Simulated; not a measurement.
# TiCa11S12, r2SCAN +U: a self-consistent calculation at fixed positions

Program: an electronic-structure code (development build), plane waves with its own PAW datasets. The cell is a crystal's, with a point defect. It was generated, and needn't be a real material.

## Input

Lengths are in Å, energies in eV and positions fractional. Keys for the starting density, mixing and convergence are left out.

```yaml
crystal:
  lattice:
    - [0.0, 5.70006821, 5.70006821]
    - [5.70006821, 0.0, 5.70006821]
    - [8.55010232, 8.55010232, 0.0]
  atoms:
    - { symbol: Ti, position: [0.0, 0.0, 0.0], spin: 2.0 }
    - { symbol: Ca, position: [0.0, 0.0, 0.333333333] }
    - { symbol: Ca, position: [0.0, 0.0, 0.666666667] }
    - { symbol: Ca, position: [0.0, 0.5, 0.0] }
    - { symbol: Ca, position: [0.0, 0.5, 0.333333333] }
    - { symbol: Ca, position: [0.0, 0.5, 0.666666667] }
    - { symbol: Ca, position: [0.5, 0.0, 0.0] }
    - { symbol: Ca, position: [0.5, 0.0, 0.333333333] }
    - { symbol: Ca, position: [0.5, 0.0, 0.666666667] }
    - { symbol: Ca, position: [0.5, 0.5, 0.0] }
    - { symbol: Ca, position: [0.5, 0.5, 0.333333333] }
    - { symbol: Ca, position: [0.5, 0.5, 0.666666667] }
    - { symbol: S, position: [0.25, 0.25, 0.166666667] }
    - { symbol: S, position: [0.25, 0.25, 0.5] }
    - { symbol: S, position: [0.255389725, 0.255389725, 0.829740183] }
    - { symbol: S, position: [0.255389725, 0.744610275, 0.170259817] }
    - { symbol: S, position: [0.25, 0.75, 0.5] }
    - { symbol: S, position: [0.255389725, 0.744610275, 0.829740183] }
    - { symbol: S, position: [0.744610275, 0.255389725, 0.170259817] }
    - { symbol: S, position: [0.75, 0.25, 0.5] }
    - { symbol: S, position: [0.744610275, 0.255389725, 0.829740183] }
    - { symbol: S, position: [0.744610275, 0.744610275, 0.170259817] }
    - { symbol: S, position: [0.75, 0.75, 0.5] }
    - { symbol: S, position: [0.75, 0.75, 0.833333333] }
kpoints:
  mp_grid: { grid: [3, 3, 2], shift: [0.0, 0.0, 0.0] }
magnetization:
  spin_polarized: true
scf:
  occupations: { method: fermi_dirac }
hamiltonian:
  pseudopotentials: { kind: paw }
  xc: r2scan
  hubbard:
    projectors: all-electron-ortho-atomic
    sites: [{ species: Ti, l: d, u_eff: 5.25 }]
basis:
  ecutwfc: 500
```

## Result

- Free energy: -33467.1711 eV per cell, -1394.4655 eV per atom (its zero depends on the PAW datasets)
- Energy extrapolated to zero smearing: -33467.1711 eV per cell
- Valence electrons: 194
- k-points at the start of the run: 8
- Spin: collinear
- Total spin moment of the cell: about 2.0 μB

Electrons near each atom are the smooth valence density's integral over a sphere (radii in Å: Ti 1.40, Ca 1.40, S 1.32). The spheres may overlap, only waves up to 11 Å⁻¹ are summed, and the values aren't ionic charges. The spin moments are the program's own, from other spheres that don't overlap.

| Atom | Electrons | Spin moment, μB |
|---|---|---|
| Ti 1 | 10.31 | 1.74 |
| Ca 2 | 8.43 | 0.00 |
| Ca 3 | 8.43 | 0.00 |
| Ca 4 | 8.43 | 0.00 |
| Ca 5 | 8.43 | 0.00 |
| Ca 6 | 8.43 | 0.00 |
| Ca 7 | 8.43 | 0.00 |
| Ca 8 | 8.43 | 0.00 |
| Ca 9 | 8.43 | 0.00 |
| Ca 10 | 8.43 | 0.00 |
| Ca 11 | 8.46 | 0.00 |
| Ca 12 | 8.46 | 0.00 |
| S 13 | 5.43 | 0.00 |
| S 14 | 5.43 | 0.00 |
| S 15 | 5.42 | 0.00 |
| S 16 | 5.42 | 0.00 |
| S 17 | 5.43 | 0.00 |
| S 18 | 5.42 | 0.00 |
| S 19 | 5.42 | 0.00 |
| S 20 | 5.43 | 0.00 |
| S 21 | 5.42 | 0.00 |
| S 22 | 5.42 | 0.00 |
| S 23 | 5.43 | 0.00 |
| S 24 | 5.43 | 0.00 |

Eigenvalues of the Hubbard occupation matrices (spin up; spin down):

- Ti 1 3d: 0.02 0.09 0.09 0.99 0.99; 0.02 0.02 0.02 0.08 0.08

Long-wave Fourier components of the smooth valence density, as its integral over the cell times exp(-iG·r), in electrons:

| h k l | d, Å | Re | Im |
|---|---|---|---|
| 0 0 1 | 9.873 | 1.28 | 0.00 |
| 1 1 1 | 6.981 | 1.09 | 0.00 |
| 0 1 1 | 6.582 | 1.51 | 0.00 |
| 1 0 1 | 6.582 | 1.51 | 0.00 |
| 0 1 0 | 6.582 | 0.85 | 0.00 |
| 1 0 0 | 6.582 | 0.85 | 0.00 |
| 1 1 2 | 5.700 | 0.94 | 0.00 |
| 1 1 0 | 5.700 | 1.93 | 0.00 |
| 0 0 2 | 4.936 | 0.83 | 0.00 |
| 0 1 2 | 4.789 | 2.14 | 0.00 |
| 1 0 2 | 4.789 | 2.14 | 0.00 |
| 0 1 -1 | 4.789 | 1.34 | 0.00 |
| 1 0 -1 | 4.789 | 1.34 | 0.00 |
| 1 1 3 | 4.031 | 1.87 | 0.00 |

This state isn't known to be the ground state.
